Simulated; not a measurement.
# In4Se6, a composed functional: a self-consistent calculation at fixed positions

Program: an electronic-structure code (development build), plane waves with its own PAW datasets. The cell is a known structure type with other elements put in, then strained and with its atoms displaced. It was generated, and needn't be a real material.

## Input

Lengths are in Å, energies in eV and positions fractional. Keys for the starting density, mixing and convergence are left out.

```yaml
crystal:
  lattice:
    - [3.319208, 5.689376, -0.151998]
    - [-3.314813, 5.686838, -0.123825]
    - [-3.34269, 1.745468, 6.034238]
  atoms:
    - { symbol: In, position: [0.482983, 0.031123, 0.482595] }
    - { symbol: In, position: [0.999825, 0.987494, 0.973477] }
    - { symbol: In, position: [0.378689, 0.317079, 0.010556] }
    - { symbol: In, position: [0.638934, 0.670692, 0.989882] }
    - { symbol: Se, position: [0.583597, 0.152873, 0.755375] }
    - { symbol: Se, position: [0.2765, 0.804171, 0.769287] }
    - { symbol: Se, position: [0.891786, 0.501561, 0.743729] }
    - { symbol: Se, position: [0.392257, 0.845737, 0.226083] }
    - { symbol: Se, position: [0.748565, 0.15979, 0.254282] }
    - { symbol: Se, position: [0.099355, 0.495132, 0.244803] }
kpoints:
  mp_grid: { grid: [4, 4, 3], shift: [0.5, 0.5, 0.0] }
magnetization:
  spin_polarized: false
scf:
  occupations: { method: fermi_dirac }
  lower_state_search: "off"
hamiltonian:
  pseudopotentials: { kind: paw }
  xc:
    exchange: { pbe: { weight: 1.0, kappa: 0.59, mu: 0.1102 } }
    correlation: lyp
basis:
  ecutwfc: 420
```

## Result

- Free energy: -54452.2862 eV per cell, -5445.2286 eV per atom (its zero depends on the PAW datasets)
- Energy extrapolated to zero smearing: -54452.2839 eV per cell
- Valence electrons: 148
- k-points at the start of the run: 24
- Spin: not polarised

Electrons near each atom are the smooth valence density's integral over a sphere (radii in Å: In 1.40, Se 1.40). The spheres may overlap, only waves up to 11 Å⁻¹ are summed, and the values aren't ionic charges.

| Atom | Electrons |
|---|---|
| In 1 | 11.64 |
| In 2 | 11.64 |
| In 3 | 11.72 |
| In 4 | 11.73 |
| Se 5 | 15.25 |
| Se 6 | 15.36 |
| Se 7 | 15.05 |
| Se 8 | 15.14 |
| Se 9 | 15.25 |
| Se 10 | 15.17 |

Long-wave Fourier components of the smooth valence density, as its integral over the cell times exp(-iG·r), in electrons:

| h k l | d, Å | Re | Im |
|---|---|---|---|
| 0 0 1 | 6.061 | 25.8 | 0.61 |
| 1 1 0 | 5.501 | -6.18 | 1.84 |
| 0 1 1 | 5.437 | -11.6 | 3.59 |
| 1 0 0 | 5.416 | -17.6 | -1.24 |
| 1 0 -1 | 4.919 | 9.84 | -0.82 |
| 0 1 0 | 4.884 | 11.1 | -0.36 |
| 1 1 1 | 4.716 | 18.2 | -0.40 |
| 1 1 -1 | 3.637 | 8.33 | -3.12 |
| 0 1 2 | 3.531 | 8.40 | 4.52 |
| 1 0 1 | 3.507 | -2.10 | -2.64 |
| 1 -1 -1 | 3.317 | -2.12 | -0.62 |
| 2 1 0 | 3.291 | -1.85 | -2.12 |
| 1 2 1 | 3.289 | -4.53 | -2.11 |
| 1 0 -2 | 3.116 | -6.93 | -1.27 |

This state isn't known to be the ground state.
